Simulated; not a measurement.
# Ag2Cl2, a composed functional: a self-consistent calculation at fixed positions

Program: an electronic-structure code (development build), plane waves with its own PAW datasets. The cell is strained, with displaced atoms. It was generated, and needn't be a real material.

## Input

Lengths are in Å, energies in eV and positions fractional. Keys for the starting density, mixing and convergence are left out.

```yaml
crystal:
  lattice:
    - [-5.415836, 2.70816, 2.711235]
    - [2.702593, -0.002393, 2.702978]
    - [2.704791, 2.706499, -0.004592]
  atoms:
    - { symbol: Ag, position: [0.957365, 0.010329, 0.942346] }
    - { symbol: Ag, position: [0.460727, 0.51422, 0.434413] }
    - { symbol: Cl, position: [0.239533, 0.720893, 0.769182] }
    - { symbol: Cl, position: [0.717171, 0.244858, 0.250129] }
kpoints:
  mp_grid: { grid: [3, 6, 6], shift: [0.0, 0.0, 0.5] }
magnetization:
  spin_polarized: false
scf:
  occupations: { method: fermi_dirac }
  lower_state_search: "off"
hamiltonian:
  pseudopotentials: { kind: paw }
  xc:
    exchange: { pbe: { weight: 1.0, kappa: 0.961, mu: 0.1587 } }
    correlation: { pbe: { weight: 1.0, beta: 0.0396 } }
basis:
  ecutwfc: 420
```

## Result

- Free energy: -17255.1191 eV per cell, -4313.7798 eV per atom (its zero depends on the PAW datasets)
- Energy extrapolated to zero smearing: -17255.1190 eV per cell
- Valence electrons: 52
- k-points at the start of the run: 54
- Spin: not polarised

Electrons near each atom are the smooth valence density's integral over a sphere (radii in Å: Ag 1.40, Cl 1.28). The spheres may overlap, only waves up to 11 Å⁻¹ are summed, and the values aren't ionic charges.

| Atom | Electrons |
|---|---|
| Ag 1 | 17.91 |
| Ag 2 | 18.02 |
| Cl 3 | 6.26 |
| Cl 4 | 6.25 |

Long-wave Fourier components of the smooth valence density, as its integral over the cell times exp(-iG·r), in electrons:

| h k l | d, Å | Re | Im |
|---|---|---|---|
| 1 0 0 | 6.255 | -0.93 | 0.23 |
| 0 0 1 | 3.266 | 0.71 | -0.65 |
| 0 1 0 | 3.263 | -0.56 | 0.26 |
| 1 -1 -1 | 3.260 | 0.69 | 0.69 |
| 1 0 -1 | 3.128 | 18.6 | -4.83 |
| 2 0 0 | 3.127 | 15.6 | 10.9 |
| 1 -1 0 | 3.125 | 17.3 | 8.36 |
| 0 1 1 | 3.121 | 17.4 | 7.61 |
| 1 0 1 | 2.708 | 24.6 | 14.5 |
| 1 1 0 | 2.706 | 28.8 | 5.62 |
| 2 -1 -1 | 2.706 | 28.6 | 6.06 |
| 2 0 -1 | 2.486 | 0.26 | 1.13 |
| 2 -1 0 | 2.484 | 0.96 | 0.34 |
| 1 1 1 | 2.482 | 0.29 | 0.02 |

This state isn't known to be the ground state.
